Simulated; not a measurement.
# Gd2Ru3, r2SCANh: a self-consistent calculation at fixed positions

Program: an electronic-structure code (development build), plane waves with its own PAW datasets. The cell is a crystal's, with a point defect. It was generated, and needn't be a real material.

## Input

Lengths are in Å, energies in eV and positions fractional. Keys for the starting density, mixing and convergence are left out.

```yaml
crystal:
  lattice:
    - [-0.035159, 3.781801, 3.808256]
    - [3.69192, -0.028419, 3.801516]
    - [3.685133, 3.768273, -0.021631]
  atoms:
    - { symbol: Gd, position: [0.995175, 0.048446, 0.977064], spin: 7.0 }
    - { symbol: Gd, position: [0.278872, 0.165987, 0.278655], spin: 7.0 }
    - { symbol: Ru, position: [0.167919, 0.649588, 0.588557], spin: 2.0 }
    - { symbol: Ru, position: [0.729569, 0.581025, 0.150328], spin: 2.0 }
    - { symbol: Ru, position: [0.730847, 0.12754, 0.563066], spin: 2.0 }
kpoints:
  mp_grid: { grid: [3, 3, 3], shift: [0, 0, 0] }
magnetization:
  spin_polarized: true
scf:
  occupations: { method: fermi_dirac }
hamiltonian:
  pseudopotentials: { kind: paw }
  xc: r2scanh
basis:
  ecutwfc: 500
```

## Result

The hybrid ran on the mesh above. Its free energy and density were then corrected to a 4×4×4 mesh, by adding the change that an r2SCAN run showed between the two meshes.

- Free energy: -36358.8329 eV per cell, -7271.7666 eV per atom (its zero depends on the PAW datasets)
- Valence electrons: 84
- k-points at the start of the run: 14
- Spin: collinear
- Total spin moment of the cell: about 13.7 μB

Electrons near each atom are the smooth valence density's integral over a sphere (radii in Å: Gd 1.40, Ru 1.40). The spheres may overlap, only waves up to 11 Å⁻¹ are summed, and the values aren't ionic charges. The spin moments are the program's own, from other spheres that don't overlap.

| Atom | Electrons | Spin moment, μB |
|---|---|---|
| Gd 1 | 15.84 | 7.13 |
| Gd 2 | 16.00 | 7.07 |
| Ru 3 | 15.22 | -0.43 |
| Ru 4 | 15.30 | -0.27 |
| Ru 5 | 15.43 | -0.29 |

Long-wave Fourier components of the smooth valence density, as its integral over the cell times exp(-iG·r), in electrons:

| h k l | d, Å | Re | Im |
|---|---|---|---|
| 1 0 0 | 4.374 | 14.1 | 1.19 |
| 0 1 0 | 4.364 | 9.88 | -8.31 |
| 0 0 1 | 4.353 | -4.00 | -9.98 |
| 1 1 1 | 4.320 | -22.4 | -4.35 |
| 1 1 0 | 3.816 | 8.04 | 1.10 |
| 1 0 1 | 3.789 | 6.28 | 14.8 |
| 0 1 1 | 3.706 | -4.16 | 4.36 |
| 0 1 -1 | 2.694 | 7.76 | -1.48 |
| 2 1 1 | 2.683 | 18.9 | -12.2 |
| 1 0 -1 | 2.668 | 7.67 | -0.35 |
| 1 -1 0 | 2.664 | 5.58 | -3.71 |
| 1 2 1 | 2.648 | 23.3 | -0.42 |
| 1 1 2 | 2.635 | 28.6 | 6.55 |
| 1 1 -1 | 2.298 | 13.8 | -29.9 |

This state isn't known to be the ground state.
